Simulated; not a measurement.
# F14I2K10Au2As4, r2SCAN: a self-consistent calculation at fixed positions

Program: an electronic-structure code (development build), plane waves with its own PAW datasets. The cell is a stack of two films. It was generated, and needn't be a real material.

## Input

Lengths are in Å, energies in eV and positions fractional. Keys for the starting density, mixing and convergence are left out.

```yaml
crystal:
  lattice:
    - [5.400976, -0.02983, -0.129839]
    - [-2.340024, 4.868535, 0.024632]
    - [-0.668763, -0.177291, 28.485124]
  atoms:
    - { symbol: F, position: [0.93215, 0.9889, 0.203129] }
    - { symbol: F, position: [0.105264, 0.819097, 0.244613] }
    - { symbol: F, position: [0.437863, 0.497497, 0.096312] }
    - { symbol: F, position: [0.599509, 0.31023, 0.054107] }
    - { symbol: I, position: [0.770414, 0.651413, 0.223524] }
    - { symbol: I, position: [0.271186, 0.153511, 0.07504] }
    - { symbol: F, position: [0.680157, 0.81178, 0.272699] }
    - { symbol: F, position: [0.922095, 0.566162, 0.174465] }
    - { symbol: F, position: [0.185687, 0.310221, 0.024174] }
    - { symbol: F, position: [0.427494, 0.068656, 0.124211] }
    - { symbol: F, position: [0.063443, 0.948494, 0.224285] }
    - { symbol: F, position: [0.562935, 0.451522, 0.074677] }
    - { symbol: F, position: [0.70595, 0.911033, 0.188763] }
    - { symbol: F, position: [0.03137, 0.590951, 0.259014] }
    - { symbol: F, position: [0.200927, 0.40911, 0.109573] }
    - { symbol: F, position: [0.525795, 0.09268, 0.038957] }
    - { symbol: K, position: [0.041027, 0.504617, 0.616224] }
    - { symbol: K, position: [0.374288, 0.169673, 0.959939] }
    - { symbol: K, position: [0.044399, 0.508289, 0.891406] }
    - { symbol: K, position: [0.374332, 0.171792, 0.548136] }
    - { symbol: K, position: [0.705358, 0.838083, 0.341926] }
    - { symbol: K, position: [0.716605, 0.842989, 0.683987] }
    - { symbol: K, position: [0.709626, 0.834899, 0.482204] }
    - { symbol: K, position: [0.702507, 0.837158, 0.824392] }
    - { symbol: K, position: [0.040367, 0.504018, 0.754552] }
    - { symbol: K, position: [0.37342, 0.165522, 0.411361] }
    - { symbol: Au, position: [0.040178, 0.505516, 0.411111] }
    - { symbol: Au, position: [0.375087, 0.170789, 0.754448] }
    - { symbol: As, position: [0.04772, 0.50889, 0.499381] }
    - { symbol: As, position: [0.374911, 0.169218, 0.841788] }
    - { symbol: As, position: [0.042052, 0.505777, 0.324207] }
    - { symbol: As, position: [0.370413, 0.169875, 0.666866] }
kpoints:
  mp_grid: { grid: [4, 4, 1], shift: [0.5, 0.5, 0.0] }
magnetization:
  spin_polarized: false
scf:
  occupations: { method: fermi_dirac }
  lower_state_search: "off"
hamiltonian:
  pseudopotentials: { kind: paw }
  xc: r2scan
basis:
  ecutwfc: 500
```

## Result

- Free energy: -87435.5660 eV per cell, -2732.3614 eV per atom (its zero depends on the PAW datasets)
- Energy extrapolated to zero smearing: -87435.3693 eV per cell
- Valence electrons: 320
- k-points at the start of the run: 8
- Spin: not polarised

Electrons near each atom are the smooth valence density's integral over a sphere (radii in Å: F 0.96, I 1.40, K 1.40, Au 1.40, As 1.40). The spheres may overlap, only waves up to 11 Å⁻¹ are summed, and the values aren't ionic charges.

| Atom | Electrons |
|---|---|
| F 1 | 9.82 |
| F 2 | 9.76 |
| F 3 | 9.20 |
| F 4 | 9.54 |
| I 5 | 18.72 |
| I 6 | 18.68 |
| F 7 | 6.91 |
| F 8 | 6.86 |
| F 9 | 6.89 |
| F 10 | 6.89 |
| F 11 | 10.78 |
| F 12 | 10.13 |
| F 13 | 7.78 |
| F 14 | 7.75 |
| F 15 | 7.49 |
| F 16 | 7.80 |
| K 17 | 7.85 |
| K 18 | 7.88 |
| K 19 | 7.84 |
| K 20 | 7.85 |
| K 21 | 8.13 |
| K 22 | 7.88 |
| K 23 | 7.88 |
| K 24 | 7.88 |
| K 25 | 7.86 |
| K 26 | 7.85 |
| Au 27 | 17.96 |
| Au 28 | 17.95 |
| As 29 | 14.08 |
| As 30 | 14.10 |
| As 31 | 14.28 |
| As 32 | 14.09 |

Long-wave Fourier components of the smooth valence density, as its integral over the cell times exp(-iG·r), in electrons:

| h k l | d, Å | Re | Im |
|---|---|---|---|
| 0 0 1 | 28.459 | 11.4 | -43.7 |
| 0 0 2 | 14.229 | -32.9 | -19.9 |
| 0 0 3 | 9.486 | -14.5 | -35.3 |
| 0 0 4 | 7.115 | 16.3 | -11.1 |
| 0 0 5 | 5.692 | -7.80 | -47.7 |
| 0 1 0 | 4.855 | -17.3 | -28.7 |
| 1 0 0 | 4.851 | 8.70 | -34.3 |
| 1 0 -1 | 4.821 | -72.7 | 31.6 |
| 0 1 -1 | 4.796 | -26.1 | -56.1 |
| 0 1 1 | 4.776 | 69.6 | -8.68 |
| 1 0 1 | 4.744 | -11.0 | -55.7 |
| 0 0 6 | 4.743 | -18.0 | -30.5 |
| 1 0 -2 | 4.661 | -12.0 | -53.5 |
| 0 1 -2 | 4.614 | -2.87 | -28.5 |

This state isn't known to be the ground state.
